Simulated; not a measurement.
# Ca2Ag2, a composed functional: a self-consistent calculation at fixed positions

Program: an electronic-structure code (development build), plane waves with its own PAW datasets. The cell is disordered. It was generated, and needn't be a real material.

## Input

Lengths are in Å, energies in eV and positions fractional. Keys for the starting density, mixing and convergence are left out.

```yaml
crystal:
  lattice:
    - [5.072161, 0.104848, -0.694568]
    - [-0.744318, 5.312322, 0.424367]
    - [0.471344, 0.020582, 4.535262]
  atoms:
    - { symbol: Ca, position: [0.608107, 0.138076, 0.559851] }
    - { symbol: Ca, position: [0.966775, 0.66706, 0.720649] }
    - { symbol: Ag, position: [0.119384, 0.166612, 0.120161] }
    - { symbol: Ag, position: [0.48133, 0.734887, 0.100015] }
kpoints:
  mp_grid: { grid: [4, 4, 4], shift: [0.0, 0.0, 0.5] }
magnetization:
  spin_polarized: false
scf:
  occupations: { method: fermi_dirac, width: 0.1336 }
  lower_state_search: "off"
hamiltonian:
  pseudopotentials: { kind: paw }
  xc: { exchange: rpbe, correlation: lyp }
basis:
  ecutwfc: 420
```

## Result

- Free energy: -18836.4621 eV per cell, -4709.1155 eV per atom (its zero depends on the PAW datasets)
- Energy extrapolated to zero smearing: -18836.3926 eV per cell
- Valence electrons: 58
- k-points at the start of the run: 32
- Spin: not polarised

Electrons near each atom are the smooth valence density's integral over a sphere (radii in Å: Ca 1.40, Ag 1.40). The spheres may overlap, only waves up to 11 Å⁻¹ are summed, and the values aren't ionic charges.

| Atom | Electrons |
|---|---|
| Ca 1 | 8.37 |
| Ca 2 | 8.37 |
| Ag 3 | 17.96 |
| Ag 4 | 17.99 |

Long-wave Fourier components of the smooth valence density, as the integral over the cell of the density times exp(-iG·r), in electrons:

| h k l | d, Å | Re | Im |
|---|---|---|---|
| 0 1 0 | 5.326 | 7.92 | 2.98 |
| 1 0 0 | 5.077 | -2.74 | -6.64 |
| 0 0 1 | 4.548 | 16.2 | -10.2 |
| 1 -1 0 | 3.930 | 5.24 | 11.6 |
| 0 1 1 | 3.575 | -2.93 | 0.31 |
| 1 1 0 | 3.464 | -4.48 | -16.4 |
| 1 0 -1 | 3.429 | 9.65 | -17.2 |
| 0 1 -1 | 3.352 | 4.44 | 11.2 |
| 1 0 1 | 3.348 | -10.3 | -6.58 |
| 1 -1 -1 | 3.076 | -1.59 | 27.1 |
| 1 -1 1 | 2.880 | 28.5 | 2.94 |
| 1 1 1 | 2.791 | -19.7 | -26.6 |
| 1 1 -1 | 2.722 | 21.0 | -19.9 |
| 0 2 0 | 2.663 | -20.4 | -21.4 |

This state isn't known to be the ground state.
